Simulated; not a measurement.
# Sc3Ag3Sn3, r2SCAN: a self-consistent calculation at fixed positions

Program: an electronic-structure code (development build), plane waves with its own PAW datasets. The cell is a slab in vacuum. It was generated, and needn't be a real material.

## Input

Lengths are in Å, energies in eV and positions fractional. Keys for the starting density, mixing and convergence are left out.

```yaml
crystal:
  lattice:
    - [7.06266, 0.0, 0.0]
    - [3.412029, 5.970606, 0.0]
    - [0.0, 0.0, 19.59936766]
  atoms:
    - { symbol: Sc, position: [0.479265, 0.483375, 0.55998725] }
    - { symbol: Sc, position: [0.453842, 0.042239, 0.56250359] }
    - { symbol: Sc, position: [0.989847, 0.603543, 0.5510961] }
    - { symbol: Ag, position: [0.202331, 0.810939, 0.4429913] }
    - { symbol: Ag, position: [0.756757, 0.993782, 0.45053959] }
    - { symbol: Ag, position: [0.010343, 0.209093, 0.43368746] }
    - { symbol: Sn, position: [0.671197, 0.676693, 0.44201735] }
    - { symbol: Sn, position: [0.338346, 0.318892, 0.44692801] }
    - { symbol: Sn, position: [0.007753, 0.95937, 0.56631254] }
kpoints:
  mp_grid: { grid: [3, 3, 1], shift: [0.0, 0.0, 0.0] }
magnetization:
  spin_polarized: false
scf:
  occupations: { method: fermi_dirac }
  lower_state_search: "off"
hamiltonian:
  pseudopotentials: { kind: paw }
  xc: r2scan
efield:
  axis: 3
  dipole_correction: true
  amplitude: 0.28
basis:
  ecutwfc: 500
```

## Result

- Free energy: -47344.9693 eV per cell, -5260.5521 eV per atom (its zero depends on the PAW datasets)
- Energy extrapolated to zero smearing: -47344.8462 eV per cell
- Valence electrons: 132
- k-points at the start of the run: 5
- Spin: not polarised

Electrons near each atom are the smooth valence density's integral over a sphere (radii in Å: Sc 1.40, Ag 1.40, Sn 1.40). The spheres may overlap, only waves up to 11 Å⁻¹ are summed, and the values aren't ionic charges.

| Atom | Electrons |
|---|---|
| Sc 1 | 9.32 |
| Sc 2 | 9.33 |
| Sc 3 | 9.52 |
| Ag 4 | 18.20 |
| Ag 5 | 18.25 |
| Ag 6 | 18.14 |
| Sn 7 | 12.28 |
| Sn 8 | 12.36 |
| Sn 9 | 12.36 |

Long-wave Fourier components of the smooth valence density, as its integral over the cell times exp(-iG·r), in electrons:

| h k l | d, Å | Re | Im |
|---|---|---|---|
| 0 0 1 | 19.599 | -121 | -12.4 |
| 0 0 2 | 9.800 | 92.8 | 23.0 |
| 0 0 3 | 6.533 | -53.4 | -30.0 |
| 1 0 0 | 6.132 | 14.1 | -3.96 |
| 1 1 0 | 6.026 | 10.6 | 8.75 |
| 0 1 0 | 5.971 | 21.3 | 5.03 |
| 1 0 1 | 5.852 | -11.6 | -0.12 |
| 1 0 -1 | 5.852 | -13.7 | 6.93 |
| 1 1 1 | 5.760 | -15.0 | -9.23 |
| 1 1 -1 | 5.760 | -3.85 | -8.35 |
| 0 1 1 | 5.712 | -21.8 | -8.05 |
| 0 1 -1 | 5.712 | -17.2 | -1.86 |
| 1 0 2 | 5.198 | 6.97 | 4.39 |
| 1 0 -2 | 5.198 | 10.7 | -8.22 |

This state isn't known to be the ground state.
